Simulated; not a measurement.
# O2La2S, PBE: a self-consistent calculation at fixed positions

Program: an electronic-structure code (development build), plane waves with its own PAW datasets. The cell is disordered. It was generated, and needn't be a real material.

## Input

Lengths are in Å, energies in eV and positions fractional. Keys for the starting density, mixing and convergence are left out.

```yaml
crystal:
  lattice:
    - [5.216951, 0.480557, 0.569645]
    - [-0.795473, 4.769356, 0.413909]
    - [0.865662, 0.128558, 4.290515]
  atoms:
    - { symbol: O, position: [0.52338, 0.137234, 0.308256] }
    - { symbol: O, position: [0.797759, 0.068088, 0.458365] }
    - { symbol: La, position: [0.102128, 0.089458, 0.846955] }
    - { symbol: La, position: [0.640918, 0.568072, 0.783858] }
    - { symbol: S, position: [0.260433, 0.621885, 0.428232] }
kpoints:
  mp_grid: { grid: [4, 4, 4], shift: [0.0, 0.5, 0.0] }
magnetization:
  spin_polarized: false
scf:
  occupations: { method: fermi_dirac }
  lower_state_search: "off"
hamiltonian:
  pseudopotentials: { kind: paw }
  xc: pbe
basis:
  ecutwfc: 420
```

## Result

- Free energy: -14539.1652 eV per cell, -2907.8330 eV per atom (its zero depends on the PAW datasets)
- Energy extrapolated to zero smearing: -14539.0879 eV per cell
- Valence electrons: 40
- k-points at the start of the run: 32
- Spin: not polarised

Electrons near each atom are the smooth valence density's integral over a sphere (radii in Å: O 0.95, La 1.40, S 1.32). The spheres may overlap, only waves up to 11 Å⁻¹ are summed, and the values aren't ionic charges.

| Atom | Electrons |
|---|---|
| O 1 | 5.42 |
| O 2 | 5.48 |
| La 3 | 8.19 |
| La 4 | 8.19 |
| S 5 | 5.33 |

Long-wave Fourier components of the smooth valence density, as the integral over the cell of the density times exp(-iG·r), in electrons:

| h k l | d, Å | Re | Im |
|---|---|---|---|
| 1 0 0 | 4.998 | -2.86 | 2.66 |
| 0 1 0 | 4.817 | 4.80 | -4.14 |
| 0 0 1 | 4.148 | -5.83 | 3.12 |
| 1 0 1 | 3.831 | 1.09 | 2.12 |
| 1 -1 0 | 3.641 | 3.54 | 1.62 |
| 0 1 1 | 3.319 | -4.67 | -3.79 |
| 1 1 0 | 3.318 | 5.87 | 0.84 |
| 1 1 1 | 3.036 | 9.36 | -6.41 |
| 0 1 -1 | 2.993 | 0.72 | 4.14 |
| 1 -1 1 | 2.962 | 7.41 | 5.07 |
| 1 0 -1 | 2.794 | 1.81 | -6.47 |
| 1 -1 -1 | 2.556 | 4.16 | -13.0 |
| 2 0 1 | 2.514 | 8.26 | -6.10 |
| 2 0 0 | 2.499 | -0.92 | -4.07 |

This state isn't known to be the ground state.
